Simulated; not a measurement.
# Si2BrLi4, a composed functional: a self-consistent calculation at fixed positions

Program: an electronic-structure code (development build), plane waves with its own PAW datasets. The cell is a known structure type with other elements put in, at an estimated volume. It was generated, and needn't be a real material.

## Input

Lengths are in Å, energies in eV and positions fractional. Keys for the starting density, mixing and convergence are left out.

```yaml
crystal:
  lattice:
    - [4.837039, 0.0, 0.0]
    - [-2.41852, 4.189006, 0.0]
    - [-2.41852, 1.396335, 6.622361]
  atoms:
    - { symbol: Si, position: [0.40695, 0.59305, 0.22085] }
    - { symbol: Si, position: [0.26645, 0.73355, 0.79935] }
    - { symbol: Br, position: [0.1244, 0.8756, 0.3732] }
    - { symbol: Li, position: [0.836, 0.164, 0.508] }
    - { symbol: Li, position: [0.7006, 0.2994, 0.1018] }
    - { symbol: Li, position: [0.9967, 0.0033, 0.9901] }
    - { symbol: Li, position: [0.541, 0.459, 0.623] }
kpoints:
  mp_grid: { grid: [5, 5, 3], shift: [0.0, 0.0, 0.5] }
magnetization:
  spin_polarized: false
scf:
  occupations: { method: gaussian, width: 0.012 }
  lower_state_search: "off"
hamiltonian:
  pseudopotentials: { kind: paw }
  xc: { exchange: slater, correlation: lyp }
basis:
  ecutwfc: 420
```

## Result

- Free energy: -4640.7530 eV per cell, -662.9647 eV per atom (its zero depends on the PAW datasets)
- Energy extrapolated to zero smearing: -4640.7528 eV per cell
- Valence electrons: 27
- k-points at the start of the run: 24
- Spin: not polarised

Electrons near each atom are the smooth valence density's integral over a sphere (radii in Å: Si 1.40, Br 1.40, Li 1.40). The spheres may overlap, only waves up to 11 Å⁻¹ are summed, and the values aren't ionic charges.

| Atom | Electrons |
|---|---|
| Si 1 | 2.95 |
| Si 2 | 2.87 |
| Br 3 | 6.03 |
| Li 4 | 2.47 |
| Li 5 | 2.54 |
| Li 6 | 2.60 |
| Li 7 | 2.56 |

Long-wave Fourier components of the smooth valence density, as its integral over the cell times exp(-iG·r), in electrons:

| h k l | d, Å | Re | Im |
|---|---|---|---|
| 0 0 1 | 6.622 | -2.24 | -3.65 |
| 0 1 0 | 4.099 | 1.65 | 1.69 |
| 1 0 0 | 4.099 | 1.65 | -1.69 |
| 1 -1 -1 | 4.099 | 1.65 | 1.69 |
| 0 1 1 | 3.860 | 0.23 | -2.28 |
| 1 0 -1 | 3.860 | 0.23 | 2.28 |
| 1 -1 0 | 3.860 | 0.24 | -2.28 |
| 0 0 2 | 3.311 | 1.94 | 0.04 |
| 0 1 -1 | 3.202 | -0.44 | 0.87 |
| 1 0 1 | 3.202 | -0.44 | -0.87 |
| 1 -1 -2 | 3.202 | -0.42 | 0.88 |
| 0 1 2 | 2.883 | -1.23 | 1.15 |
| 1 0 -2 | 2.883 | -1.23 | -1.15 |
| 1 -1 1 | 2.883 | -1.23 | 1.15 |

This state isn't known to be the ground state.
